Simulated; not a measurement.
# Ag5S4BiCl2, r2SCAN: a self-consistent calculation at fixed positions

Program: an electronic-structure code (development build), plane waves with its own PAW datasets. The cell is a known structure type with other elements put in, at an estimated volume. It was generated, and needn't be a real material.

## Input

Lengths are in Å, energies in eV and positions fractional. Keys for the starting density, mixing and convergence are left out.

```yaml
crystal:
  lattice:
    - [-7.53398, 0.0, 0.0]
    - [0.0, 0.0, 6.379579]
    - [0.0, 5.655548, 3.18979]
  atoms:
    - { symbol: Ag, position: [0.5, 0.4009, 0.0] }
    - { symbol: Ag, position: [0.7793, 0.686, 0.3776] }
    - { symbol: Ag, position: [0.2207, 0.0636, 0.6224] }
    - { symbol: Ag, position: [0.2207, 0.686, 0.3776] }
    - { symbol: Ag, position: [0.7793, 0.0636, 0.6224] }
    - { symbol: S, position: [0.0, 0.4087, 0.7022] }
    - { symbol: S, position: [0.0, 0.1109, 0.2978] }
    - { symbol: Bi, position: [0.0, 0.4568, 0.0] }
    - { symbol: S, position: [0.2265, 0.6448, 0.0] }
    - { symbol: S, position: [0.7735, 0.6448, 0.0] }
    - { symbol: Cl, position: [0.5, 0.9399, 0.3446] }
    - { symbol: Cl, position: [0.5, 0.2845, 0.6554] }
kpoints:
  mp_grid: { grid: [3, 3, 3], shift: [0.5, 0.0, 0.0] }
magnetization:
  spin_polarized: false
scf:
  occupations: { method: fermi_dirac }
  lower_state_search: "off"
hamiltonian:
  pseudopotentials: { kind: paw }
  xc: r2scan
basis:
  ecutwfc: 500
```

## Result

- Free energy: -56218.3292 eV per cell, -4684.8608 eV per atom (its zero depends on the PAW datasets)
- Energy extrapolated to zero smearing: -56218.3292 eV per cell
- Valence electrons: 148
- k-points at the start of the run: 8
- Spin: not polarised

Electrons near each atom are the smooth valence density's integral over a sphere (radii in Å: Ag 1.40, S 1.32, Bi 1.40, Cl 1.28). The spheres may overlap, only waves up to 11 Å⁻¹ are summed, and the values aren't ionic charges.

| Atom | Electrons |
|---|---|
| Ag 1 | 17.93 |
| Ag 2 | 17.93 |
| Ag 3 | 17.93 |
| Ag 4 | 17.93 |
| Ag 5 | 17.93 |
| S 6 | 5.72 |
| S 7 | 5.72 |
| Bi 8 | 14.13 |
| S 9 | 5.76 |
| S 10 | 5.76 |
| Cl 11 | 6.22 |
| Cl 12 | 6.22 |

Long-wave Fourier components of the smooth valence density, as its integral over the cell times exp(-iG·r), in electrons:

| h k l | d, Å | Re | Im |
|---|---|---|---|
| 1 0 0 | 7.534 | 7.91 | 0.00 |
| 0 0 1 | 5.655 | -19.1 | 0.00 |
| 0 1 0 | 5.557 | -9.40 | 3.12 |
| 0 1 1 | 5.557 | -9.40 | 3.12 |
| 1 0 1 | 4.523 | -8.47 | 0.00 |
| 1 0 -1 | 4.523 | -8.47 | 0.00 |
| 1 1 0 | 4.472 | 0.62 | 8.42 |
| 1 1 1 | 4.472 | 0.62 | 8.42 |
| 1 -1 0 | 4.472 | 0.62 | -8.42 |
| 1 -1 -1 | 4.472 | 0.62 | -8.42 |
| 2 0 0 | 3.767 | -20.5 | 0.00 |
| 0 1 2 | 3.246 | -62.6 | -29.2 |
| 0 1 -1 | 3.246 | -62.6 | -29.2 |
| 0 2 1 | 3.190 | 5.29 | 57.2 |

This state isn't known to be the ground state.
